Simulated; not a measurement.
# Mn2In2S4Br2, PBE: a self-consistent calculation at fixed positions

Program: an electronic-structure code (development build), plane waves with its own PAW datasets. The cell is a known structure type with other elements put in, then strained and with its atoms displaced. It was generated, and needn't be a real material.

## Input

Lengths are in Å, energies in eV and positions fractional. Keys for the starting density, mixing and convergence are left out.

```yaml
crystal:
  lattice:
    - [0.006319, 3.72699, -0.003235]
    - [6.114613, -1.8531, 0.009713]
    - [0.14931, 0.008326, -9.241672]
  atoms:
    - { symbol: Mn, position: [0.993521, 0.007135, 0.496517] }
    - { symbol: In, position: [0.30962, 0.577568, 0.820398] }
    - { symbol: In, position: [0.699906, 0.418785, 0.195372] }
    - { symbol: S, position: [0.912928, 0.855208, 0.753847] }
    - { symbol: S, position: [0.055437, 0.153201, 0.24317] }
    - { symbol: Br, position: [0.340822, 0.731489, 0.417197] }
    - { symbol: Br, position: [0.602129, 0.274039, 0.575373] }
    - { symbol: S, position: [0.324053, 0.725466, 0.049196] }
    - { symbol: S, position: [0.624324, 0.295964, 0.94555] }
    - { symbol: Mn, position: [0.013598, 0.01287, 0.998988] }
kpoints:
  mp_grid: { grid: [5, 3, 2], shift: [0.5, 0.0, 0.0] }
magnetization:
  spin_polarized: false
scf:
  occupations: { method: fermi_dirac }
  lower_state_search: "off"
hamiltonian:
  pseudopotentials: { kind: paw }
  xc: pbe
basis:
  ecutwfc: 420
```

## Result

- Free energy: -28169.3373 eV per cell, -2816.9337 eV per atom (its zero depends on the PAW datasets)
- Energy extrapolated to zero smearing: -28169.1192 eV per cell
- Valence electrons: 94
- k-points at the start of the run: 16
- Spin: not polarised

Electrons near each atom are the smooth valence density's integral over a sphere (radii in Å: Mn 1.40, In 1.40, S 1.32, Br 1.40). The spheres may overlap, only waves up to 11 Å⁻¹ are summed, and the values aren't ionic charges.

| Atom | Electrons |
|---|---|
| Mn 1 | 14.19 |
| In 2 | 11.52 |
| In 3 | 11.47 |
| S 4 | 5.30 |
| S 5 | 5.37 |
| Br 6 | 6.04 |
| Br 7 | 6.05 |
| S 8 | 5.36 |
| S 9 | 5.35 |
| Mn 10 | 14.23 |

Long-wave Fourier components of the smooth valence density, as its integral over the cell times exp(-iG·r), in electrons:

| h k l | d, Å | Re | Im |
|---|---|---|---|
| 0 0 1 | 9.242 | 8.83 | -0.76 |
| 0 1 0 | 6.117 | 9.78 | -1.86 |
| 0 1 1 | 5.136 | -16.3 | 0.09 |
| 0 1 -1 | 5.066 | 1.33 | 0.13 |
| 0 0 2 | 4.621 | 14.7 | 2.40 |
| 0 1 2 | 3.714 | 19.3 | -1.51 |
| 0 1 -2 | 3.661 | 36.2 | 0.08 |
| 1 0 0 | 3.569 | 14.0 | -1.33 |
| 1 -1 0 | 3.562 | 16.9 | -0.21 |
| 1 0 1 | 3.336 | 6.26 | -3.36 |
| 1 -1 -1 | 3.326 | 7.30 | -1.93 |
| 1 0 -1 | 3.322 | -8.91 | -0.55 |
| 1 -1 1 | 3.321 | -8.81 | 1.45 |
| 0 0 3 | 3.081 | -12.1 | 1.72 |

This state isn't known to be the ground state.
